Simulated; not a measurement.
# WPb, a composed functional: a self-consistent calculation at fixed positions

Program: an electronic-structure code (development build), plane waves with its own PAW datasets. The cell is a known structure type with other elements put in, at an estimated volume. It was generated, and needn't be a real material.

## Input

Lengths are in Å, energies in eV and positions fractional. Keys for the starting density, mixing and convergence are left out.

```yaml
crystal:
  lattice:
    - [1.856792, 3.216053, 0.0]
    - [-1.856792, 3.216053, 0.0]
    - [0.0, 0.0, 3.621238]
  atoms:
    - { symbol: W, position: [0.0, 0.0, 0.0], spin: 1.0 }
    - { symbol: Pb, position: [0.66667, 0.66666, 0.5], spin: 0.0 }
kpoints:
  mp_grid: { grid: [3, 3, 3], shift: [0, 0, 0] }
magnetization:
  spin_polarized: true
scf:
  occupations: { method: gaussian, width: 0.0422 }
hamiltonian:
  pseudopotentials: { kind: paw }
  xc: { preset: r2scan0, exx: 0.242 }
basis:
  ecutwfc: 500
```

## Result

The hybrid ran on the mesh above. Its free energy and density were then corrected to a 6×6×5 mesh, by adding the change that an r2SCAN run showed between the two meshes.

- Free energy: -22308.6098 eV per cell, -11154.3049 eV per atom (its zero depends on the PAW datasets)
- Valence electrons: 28
- k-points at the start of the run: 6
- Spin: collinear
- Total spin moment of the cell: about 0.0 μB

Electrons near each atom are the smooth valence density's integral over a sphere (radii in Å: W 1.40, Pb 1.40). The spheres may overlap, only waves up to 11 Å⁻¹ are summed, and the values aren't ionic charges. The spin moments are the program's own, from other spheres that don't overlap.

| Atom | Electrons | Spin moment, μB |
|---|---|---|
| W 1 | 12.19 | 0.07 |
| Pb 2 | 12.41 | -0.01 |

Long-wave Fourier components of the smooth valence density, as its integral over the cell times exp(-iG·r), in electrons:

| h k l | d, Å | Re | Im |
|---|---|---|---|
| 0 0 1 | 3.621 | -0.17 | 0.00 |
| 0 1 0 | 3.216 | 3.80 | 6.93 |
| 1 0 0 | 3.216 | 3.80 | 6.93 |
| 1 1 0 | 3.216 | 3.80 | -6.93 |
| 0 1 1 | 2.405 | 8.18 | -4.97 |
| 0 1 -1 | 2.405 | 8.18 | -4.97 |
| 1 0 1 | 2.405 | 8.18 | -4.97 |
| 1 0 -1 | 2.405 | 8.18 | -4.97 |
| 1 1 1 | 2.405 | 8.18 | 4.97 |
| 1 1 -1 | 2.405 | 8.18 | 4.97 |
| 1 -1 0 | 1.857 | 7.10 | 0.00 |
| 1 2 0 | 1.857 | 7.10 | 0.00 |
| 2 1 0 | 1.857 | 7.10 | 0.00 |
| 0 0 2 | 1.811 | 6.56 | 0.00 |

This state isn't known to be the ground state.
